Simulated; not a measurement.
# HoBi2O4Cl, r2SCAN +U: a self-consistent calculation at fixed positions

Program: an electronic-structure code (development build), plane waves with its own PAW datasets. The cell is a known structure type with other elements put in, at an estimated volume. It was generated, and needn't be a real material.

## Input

Lengths are in Å, energies in eV and positions fractional. Keys for the starting density, mixing and convergence are left out.

```yaml
crystal:
  lattice:
    - [3.853317, 0.0, 0.0]
    - [0.0, 3.853317, 0.0]
    - [0.0, 0.0, 8.862461]
  atoms:
    - { symbol: Ho, position: [0.0, 0.0, 0.0], spin: 4.0 }
    - { symbol: Bi, position: [0.5, 0.5, 0.7155] }
    - { symbol: Bi, position: [0.5, 0.5, 0.2845] }
    - { symbol: O, position: [0.5, 0.0, 0.836] }
    - { symbol: O, position: [0.0, 0.5, 0.836] }
    - { symbol: O, position: [0.5, 0.0, 0.164] }
    - { symbol: O, position: [0.0, 0.5, 0.164] }
    - { symbol: Cl, position: [0.0, 0.0, 0.5] }
kpoints:
  mp_grid: { grid: [5, 5, 2], shift: [0.5, 0.5, 0.0] }
magnetization:
  spin_polarized: true
scf:
  occupations: { method: fermi_dirac, width: 0.0796 }
  lower_state_search: full
hamiltonian:
  pseudopotentials: { kind: paw }
  xc: r2scan
  hubbard:
    projectors: all-electron-ortho-atomic
    sites: [{ species: Ho, l: f, u_eff: 6.81 }]
    double_counting: amf
basis:
  ecutwfc: 500
```

## Result

- Free energy: -39526.0590 eV per cell, -4940.7574 eV per atom (its zero depends on the PAW datasets)
- Energy extrapolated to zero smearing: -39526.0590 eV per cell
- Valence electrons: 82
- k-points at the start of the run: 26 (the crystal's symmetry wasn't imposed)
- Spin: collinear, with every site's spin moment under 0.01 μB

Electrons near each atom are the smooth valence density's integral over a sphere (radii in Å: Ho 1.40, Bi 1.40, O 0.95, Cl 1.28). The spheres may overlap, only waves up to 11 Å⁻¹ are summed, and the values aren't ionic charges.

| Atom | Electrons |
|---|---|
| Ho 1 | 18.71 |
| Bi 2 | 12.76 |
| Bi 3 | 12.76 |
| O 4 | 5.75 |
| O 5 | 5.75 |
| O 6 | 5.75 |
| O 7 | 5.75 |
| Cl 8 | 6.22 |

Eigenvalues of the Hubbard occupation matrices (spin up; spin down):

- Ho 1 4f: 0.00 0.01 1.00 1.00 1.00 1.00 1.00; 0.00 0.01 1.00 1.00 1.00 1.00 1.00

Long-wave Fourier components of the smooth valence density, as its integral over the cell times exp(-iG·r), in electrons:

| h k l | d, Å | Re | Im |
|---|---|---|---|
| 0 0 1 | 8.863 | 19.2 | 0.00 |
| 0 0 2 | 4.431 | -7.78 | 0.00 |
| 0 1 0 | 3.853 | 0.84 | 0.00 |
| 1 0 0 | 3.853 | 0.84 | 0.00 |
| 0 1 1 | 3.534 | 14.6 | 0.00 |
| 0 1 -1 | 3.534 | 14.6 | 0.00 |
| 1 0 1 | 3.534 | 14.6 | 0.00 |
| 1 0 -1 | 3.534 | 14.6 | 0.00 |
| 0 0 3 | 2.954 | 1.19 | 0.00 |
| 0 1 2 | 2.908 | 30.2 | 0.00 |
| 0 1 -2 | 2.908 | 30.2 | 0.00 |
| 1 0 2 | 2.908 | 30.2 | 0.00 |
| 1 0 -2 | 2.908 | 30.2 | 0.00 |
| 1 1 0 | 2.725 | 12.6 | 0.00 |

This state isn't known to be the ground state. An open f shell has many self-consistent states, and a run often ends in a higher one.
